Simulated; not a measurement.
# CdIn2S4, r2SCAN: a self-consistent calculation at fixed positions

Program: an electronic-structure code (development build), plane waves with its own PAW datasets. The cell is a known structure type with other elements put in, at an estimated volume. It was generated, and needn't be a real material.

## Input

Lengths are in Å, energies in eV and positions fractional. Keys for the starting density, mixing and convergence are left out.

```yaml
crystal:
  lattice:
    - [0.0, 5.732406, 0.0]
    - [5.732406, 0.0, 0.0]
    - [2.866203, 2.866203, -5.728249]
  atoms:
    - { symbol: Cd, position: [0.0, 0.0, 0.0] }
    - { symbol: In, position: [0.5, 0.5, 0.0] }
    - { symbol: In, position: [0.75, 0.25, 0.5] }
    - { symbol: S, position: [0.37, 0.39, 0.74] }
    - { symbol: S, position: [0.61, 0.11, 0.26] }
    - { symbol: S, position: [0.89, 0.87, 0.74] }
    - { symbol: S, position: [0.13, 0.63, 0.26] }
kpoints:
  mp_grid: { grid: [4, 4, 3], shift: [0.0, 0.0, 0.0] }
magnetization:
  spin_polarized: false
scf:
  occupations: { method: cold, width: 0.1774 }
  lower_state_search: "off"
hamiltonian:
  pseudopotentials: { kind: paw }
  xc: r2scan
basis:
  ecutwfc: 500
```

## Result

- Free energy: -23120.4181 eV per cell, -3302.9169 eV per atom (its zero depends on the PAW datasets)
- Energy extrapolated to zero smearing: -23120.4181 eV per cell
- Valence electrons: 70
- k-points at the start of the run: 26
- Spin: not polarised

Electrons near each atom are the smooth valence density's integral over a sphere (radii in Å: Cd 1.40, In 1.40, S 1.32). The spheres may overlap, only waves up to 11 Å⁻¹ are summed, and the values aren't ionic charges.

| Atom | Electrons |
|---|---|
| Cd 1 | 18.78 |
| In 2 | 11.42 |
| In 3 | 11.42 |
| S 4 | 5.32 |
| S 5 | 5.32 |
| S 6 | 5.32 |
| S 7 | 5.32 |

Long-wave Fourier components of the smooth valence density, as the integral over the cell of the density times exp(-iG·r), in electrons:

| h k l | d, Å | Re | Im |
|---|---|---|---|
| 0 0 1 | 5.728 | 16.3 | 0.00 |
| 0 1 0 | 5.127 | 6.74 | -9.42 |
| 0 1 1 | 5.127 | 6.74 | 9.42 |
| 1 0 0 | 5.127 | 6.74 | 9.42 |
| 1 0 1 | 5.127 | 6.74 | -9.42 |
| 1 1 1 | 4.053 | 15.6 | 0.00 |
| 1 -1 0 | 4.053 | 15.6 | 0.00 |
| 1 1 0 | 3.309 | 30.5 | 12.3 |
| 1 1 2 | 3.309 | 30.5 | -12.3 |
| 1 -1 1 | 3.309 | 30.5 | 12.3 |
| 1 -1 -1 | 3.309 | 30.5 | -12.3 |
| 0 1 2 | 3.178 | 6.12 | -8.17 |
| 0 1 -1 | 3.178 | 6.12 | 8.17 |
| 1 0 2 | 3.178 | 6.12 | 8.17 |

This state isn't known to be the ground state.
